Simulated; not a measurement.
# O4S2Sc4, B3LYP5: a self-consistent calculation at fixed positions

Program: an electronic-structure code (development build), plane waves with its own PAW datasets. The cell is strained, with displaced atoms. It was generated, and needn't be a real material.

## Input

Lengths are in Å, energies in eV and positions fractional. Keys for the starting density, mixing and convergence are left out.

```yaml
crystal:
  lattice:
    - [1.808744, 3.004138, 0.013209]
    - [-1.758963, 2.975396, 0.023003]
    - [-0.034838, 0.074366, 12.476503]
  atoms:
    - { symbol: O, position: [0.32376, 0.351001, 0.067451] }
    - { symbol: O, position: [0.658525, 0.687345, 0.565962] }
    - { symbol: O, position: [0.326436, 0.33607, 0.435308] }
    - { symbol: O, position: [0.664181, 0.659786, 0.932966] }
    - { symbol: S, position: [0.007237, 0.980457, 0.252329] }
    - { symbol: S, position: [0.002911, 0.003643, 0.748531] }
    - { symbol: Sc, position: [0.327183, 0.333002, 0.897163] }
    - { symbol: Sc, position: [0.654356, 0.670799, 0.389399] }
    - { symbol: Sc, position: [0.333407, 0.340482, 0.600354] }
    - { symbol: Sc, position: [0.661023, 0.673527, 0.108568] }
kpoints:
  mp_grid: { grid: [4, 4, 1], shift: [0, 0, 0] }
magnetization:
  spin_polarized: false
scf:
  occupations: { method: cold, width: 0.0445 }
hamiltonian:
  pseudopotentials: { kind: paw }
  xc: b3lyp5
basis:
  ecutwfc: 420
```

## Result

The hybrid ran on the mesh above. Its free energy and density were then corrected to a 6×6×2 mesh, by adding the change that a BLYP run showed between the two meshes.

- Free energy: -12664.3092 eV per cell, -1266.4309 eV per atom (its zero depends on the PAW datasets)
- Valence electrons: 80
- k-points at the start of the run: 10
- Spin: not polarised

Electrons near each atom are the smooth valence density's integral over a sphere (radii in Å: O 0.95, S 1.32, Sc 1.40). The spheres may overlap, only waves up to 11 Å⁻¹ are summed, and the values aren't ionic charges.

| Atom | Electrons |
|---|---|
| O 1 | 5.83 |
| O 2 | 5.83 |
| O 3 | 5.83 |
| O 4 | 5.82 |
| S 5 | 5.58 |
| S 6 | 5.51 |
| Sc 7 | 9.88 |
| Sc 8 | 9.84 |
| Sc 9 | 9.96 |
| Sc 10 | 9.83 |

Long-wave Fourier components of the smooth valence density, as the integral over the cell of the density times exp(-iG·r), in electrons:

| h k l | d, Å | Re | Im |
|---|---|---|---|
| 0 0 1 | 12.476 | -0.22 | -0.75 |
| 0 0 2 | 6.238 | 14.0 | 0.10 |
| 0 0 3 | 4.159 | -0.16 | 0.97 |
| 0 0 4 | 3.119 | -18.6 | -0.70 |
| 1 0 0 | 3.086 | -16.8 | -1.09 |
| 0 1 0 | 3.042 | -16.5 | 1.13 |
| 1 0 1 | 2.997 | 7.17 | 0.65 |
| 1 0 -1 | 2.995 | -6.17 | -0.29 |
| 1 1 0 | 2.989 | -16.1 | 0.09 |
| 0 1 1 | 2.962 | 6.63 | 0.13 |
| 0 1 -1 | 2.947 | -8.05 | -0.33 |
| 1 1 1 | 2.915 | -6.37 | -0.30 |
| 1 1 -1 | 2.899 | 6.58 | -0.35 |
| 1 0 2 | 2.767 | -13.4 | -1.15 |

This state isn't known to be the ground state.
